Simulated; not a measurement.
# Os2Ga4, a composed functional: a self-consistent calculation at fixed positions

Program: an electronic-structure code (development build), plane waves with its own PAW datasets. The cell is strained, with displaced atoms. It was generated, and needn't be a real material.

## Input

Lengths are in Å, energies in eV and positions fractional. Keys for the starting density, mixing and convergence are left out.

```yaml
crystal:
  lattice:
    - [0.063104, 4.815596, -0.01169]
    - [-0.101524, -2.418584, 4.340497]
    - [4.11475, 2.462661, -0.071778]
  atoms:
    - { symbol: Os, position: [0.026889, 0.019961, 0.022648] }
    - { symbol: Os, position: [0.255287, 0.476044, 0.465637] }
    - { symbol: Ga, position: [0.640986, 0.031287, 0.711694] }
    - { symbol: Ga, position: [0.34369, 0.004723, 0.291757] }
    - { symbol: Ga, position: [0.578164, 0.488318, 0.819308] }
    - { symbol: Ga, position: [0.898415, 0.487034, 0.182396] }
kpoints:
  mp_grid: { grid: [5, 4, 5], shift: [0.5, 0.5, 0.0] }
magnetization:
  spin_polarized: false
scf:
  occupations: { method: fermi_dirac }
  lower_state_search: "off"
hamiltonian:
  pseudopotentials: { kind: paw }
  xc: { exchange: { pbe: 0.83, slater: 0.17 }, correlation: lda }
basis:
  ecutwfc: 420
```

## Result

- Free energy: -38018.1779 eV per cell, -6336.3630 eV per atom (its zero depends on the PAW datasets)
- Energy extrapolated to zero smearing: -38018.1660 eV per cell
- Valence electrons: 84
- k-points at the start of the run: 50
- Spin: not polarised

Electrons near each atom are the smooth valence density's integral over a sphere (radii in Å: Os 1.40, Ga 1.40). The spheres may overlap, only waves up to 11 Å⁻¹ are summed, and the values aren't ionic charges.

| Atom | Electrons |
|---|---|
| Os 1 | 15.04 |
| Os 2 | 14.99 |
| Ga 3 | 12.57 |
| Ga 4 | 12.65 |
| Ga 5 | 12.58 |
| Ga 6 | 12.55 |

Long-wave Fourier components of the smooth valence density, as its integral over the cell times exp(-iG·r), in electrons:

| h k l | d, Å | Re | Im |
|---|---|---|---|
| 0 1 0 | 4.333 | -0.10 | -7.43 |
| 0 0 1 | 4.080 | 3.66 | -4.19 |
| 1 -1 1 | 3.807 | 0.10 | -3.83 |
| 1 0 1 | 3.746 | -3.50 | -4.02 |
| 1 0 0 | 3.724 | -2.29 | -2.70 |
| 1 -1 0 | 3.688 | -0.18 | -2.58 |
| 0 1 -1 | 3.019 | 4.94 | -0.47 |
| 0 1 1 | 2.924 | 6.43 | 0.67 |
| 2 -1 1 | 2.407 | -0.73 | -0.33 |
| 1 -2 1 | 2.402 | -0.57 | -4.32 |
| 1 1 0 | 2.375 | -1.28 | -3.11 |
| 1 1 1 | 2.357 | -3.75 | -0.05 |
| 1 -2 0 | 2.348 | -5.73 | -0.58 |
| 1 -1 2 | 2.327 | 19.4 | 21.7 |

This state isn't known to be the ground state.
